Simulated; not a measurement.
# In2Ag4Tb2, PBE: a self-consistent calculation at fixed positions

Program: an electronic-structure code (development build), plane waves with its own PAW datasets. The cell is a known structure type with other elements put in, at an estimated volume. It was generated, and needn't be a real material.

## Input

Lengths are in Å, energies in eV and positions fractional. Keys for the starting density, mixing and convergence are left out.

```yaml
crystal:
  lattice:
    - [3.48536384, 3.48536384, 6.97072767]
    - [6.97072767, 3.48536384, 3.48536384]
    - [3.48536384, 6.97072767, 3.48536384]
  atoms:
    - { symbol: In, position: [0.25, 0.25, 0.25] }
    - { symbol: In, position: [0.75, 0.75, 0.75] }
    - { symbol: Ag, position: [0.125, 0.125, 0.125] }
    - { symbol: Ag, position: [0.625, 0.625, 0.625] }
    - { symbol: Ag, position: [0.375, 0.375, 0.375] }
    - { symbol: Ag, position: [0.875, 0.875, 0.875] }
    - { symbol: Tb, position: [0.0, 0.0, 0.0] }
    - { symbol: Tb, position: [0.5, 0.5, 0.5] }
kpoints:
  mp_grid: { grid: [4, 4, 4], shift: [0.5, 0.5, 0.5] }
magnetization:
  spin_polarized: true
scf:
  occupations: { method: fermi_dirac }
hamiltonian:
  pseudopotentials: { kind: paw }
  xc: pbe
basis:
  ecutwfc: 420
```

## Result

- Free energy: -61448.1629 eV per cell, -7681.0204 eV per atom (its zero depends on the PAW datasets)
- Energy extrapolated to zero smearing: -61447.9435 eV per cell
- Valence electrons: 140
- k-points at the start of the run: 32 (the crystal's symmetry wasn't imposed)
- Spin: collinear
- Total spin moment of the cell: about 0.0 μB

Electrons near each atom are the smooth valence density's integral over a sphere (radii in Å: In 1.40, Ag 1.40, Tb 1.40). The spheres may overlap, only waves up to 11 Å⁻¹ are summed, and the values aren't ionic charges. The spin moments are the program's own, from other spheres that don't overlap.

| Atom | Electrons | Spin moment, μB |
|---|---|---|
| In 1 | 11.48 | 0.00 |
| In 2 | 11.48 | 0.00 |
| Ag 3 | 18.12 | 0.00 |
| Ag 4 | 18.12 | 0.00 |
| Ag 5 | 18.12 | 0.00 |
| Ag 6 | 18.12 | 0.00 |
| Tb 7 | 16.78 | 5.85 |
| Tb 8 | 16.78 | -5.85 |

Long-wave Fourier components of the smooth valence density, as its integral over the cell times exp(-iG·r), in electrons:

| h k l | d, Å | Re | Im |
|---|---|---|---|
| 2 2 2 | 4.025 | 9.07 | 0.00 |
| 0 1 1 | 4.025 | 9.06 | 0.00 |
| 1 0 1 | 4.025 | 9.06 | 0.00 |
| 1 1 0 | 4.025 | 9.06 | 0.00 |
| 1 2 1 | 3.485 | -13.0 | 0.00 |
| 2 1 1 | 3.485 | -13.0 | 0.00 |
| 1 1 2 | 3.485 | -13.0 | 0.00 |
| 3 3 2 | 2.465 | 74.3 | 0.00 |
| 2 3 3 | 2.465 | 74.3 | 0.00 |
| 3 2 3 | 2.465 | 74.3 | 0.00 |
| 0 1 -1 | 2.465 | 74.3 | 0.00 |
| 1 0 -1 | 2.465 | 74.3 | 0.00 |
| 1 -1 0 | 2.465 | 74.3 | 0.00 |
| 3 3 4 | 2.102 | 6.20 | 0.00 |

This state isn't known to be the ground state. An open f shell has many self-consistent states, and a run often ends in a higher one.
